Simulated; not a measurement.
# Sc4N8Rh4, a composed functional: a self-consistent calculation at fixed positions

Program: an electronic-structure code (development build), plane waves with its own PAW datasets. The cell is a known structure type with other elements put in, at an estimated volume. It was generated, and needn't be a real material.

## Input

Lengths are in Å, energies in eV and positions fractional. Keys for the starting density, mixing and convergence are left out.

```yaml
crystal:
  lattice:
    - [5.823314, 0.0, 0.0]
    - [0.0, 3.725181, 0.0]
    - [0.0, 0.0, 8.808087]
  atoms:
    - { symbol: Sc, position: [0.2385, 0.25, 0.3181] }
    - { symbol: Sc, position: [0.2615, 0.75, 0.8181] }
    - { symbol: Sc, position: [0.7385, 0.25, 0.1819] }
    - { symbol: Sc, position: [0.7615, 0.75, 0.6819] }
    - { symbol: "N", position: [0.2318, 0.25, 0.0282] }
    - { symbol: "N", position: [0.2682, 0.75, 0.5282] }
    - { symbol: "N", position: [0.7318, 0.25, 0.4718] }
    - { symbol: "N", position: [0.7682, 0.75, 0.9718] }
    - { symbol: Rh, position: [0.5832, 0.25, 0.9008] }
    - { symbol: Rh, position: [0.9168, 0.75, 0.4008] }
    - { symbol: Rh, position: [0.0832, 0.25, 0.5992] }
    - { symbol: Rh, position: [0.4168, 0.75, 0.0992] }
    - { symbol: "N", position: [0.9573, 0.25, 0.8413] }
    - { symbol: "N", position: [0.5427, 0.75, 0.3413] }
    - { symbol: "N", position: [0.4573, 0.25, 0.6587] }
    - { symbol: "N", position: [0.0427, 0.75, 0.1587] }
kpoints:
  mp_grid: { grid: [3, 5, 2], shift: [0.0, 0.5, 0.0] }
magnetization:
  spin_polarized: false
scf:
  occupations: { method: fermi_dirac, width: 0.0159 }
  lower_state_search: "off"
hamiltonian:
  pseudopotentials: { kind: paw }
  xc: { exchange: slater, correlation: lyp }
basis:
  ecutwfc: 420
```

## Result

- Free energy: -36111.1187 eV per cell, -2256.9449 eV per atom (its zero depends on the PAW datasets)
- Energy extrapolated to zero smearing: -36111.1144 eV per cell
- Valence electrons: 152
- k-points at the start of the run: 12
- Spin: not polarised

Electrons near each atom are the smooth valence density's integral over a sphere (radii in Å: Sc 1.40, N 1.02, Rh 1.40). The spheres may overlap, only waves up to 11 Å⁻¹ are summed, and the values aren't ionic charges.

| Atom | Electrons |
|---|---|
| Sc 1 | 9.65 |
| Sc 2 | 9.65 |
| Sc 3 | 9.65 |
| Sc 4 | 9.65 |
| N 5 | 4.46 |
| N 6 | 4.46 |
| N 7 | 4.46 |
| N 8 | 4.46 |
| Rh 9 | 16.48 |
| Rh 10 | 16.48 |
| Rh 11 | 16.48 |
| Rh 12 | 16.48 |
| N 13 | 4.49 |
| N 14 | 4.49 |
| N 15 | 4.49 |
| N 16 | 4.49 |

Long-wave Fourier components of the smooth valence density, as its integral over the cell times exp(-iG·r), in electrons:

| h k l | d, Å | Re | Im |
|---|---|---|---|
| 1 0 1 | 4.858 | -29.5 | 0.00 |
| 1 0 -1 | 4.858 | -29.5 | 0.00 |
| 0 0 2 | 4.404 | 4.48 | 0.00 |
| 1 0 2 | 3.513 | -9.81 | 0.00 |
| 1 0 -2 | 3.513 | 9.81 | 0.00 |
| 0 1 1 | 3.431 | 11.7 | 0.00 |
| 0 1 -1 | 3.431 | -11.7 | 0.00 |
| 1 1 1 | 2.956 | 16.5 | 0.00 |
| 1 1 -1 | 2.956 | 16.5 | 0.00 |
| 1 -1 1 | 2.956 | -16.5 | 0.00 |
| 1 -1 -1 | 2.956 | -16.5 | 0.00 |
| 2 0 0 | 2.912 | -4.47 | 0.00 |
| 2 0 1 | 2.764 | 11.1 | 0.00 |
| 2 0 -1 | 2.764 | -11.1 | 0.00 |

This state isn't known to be the ground state.
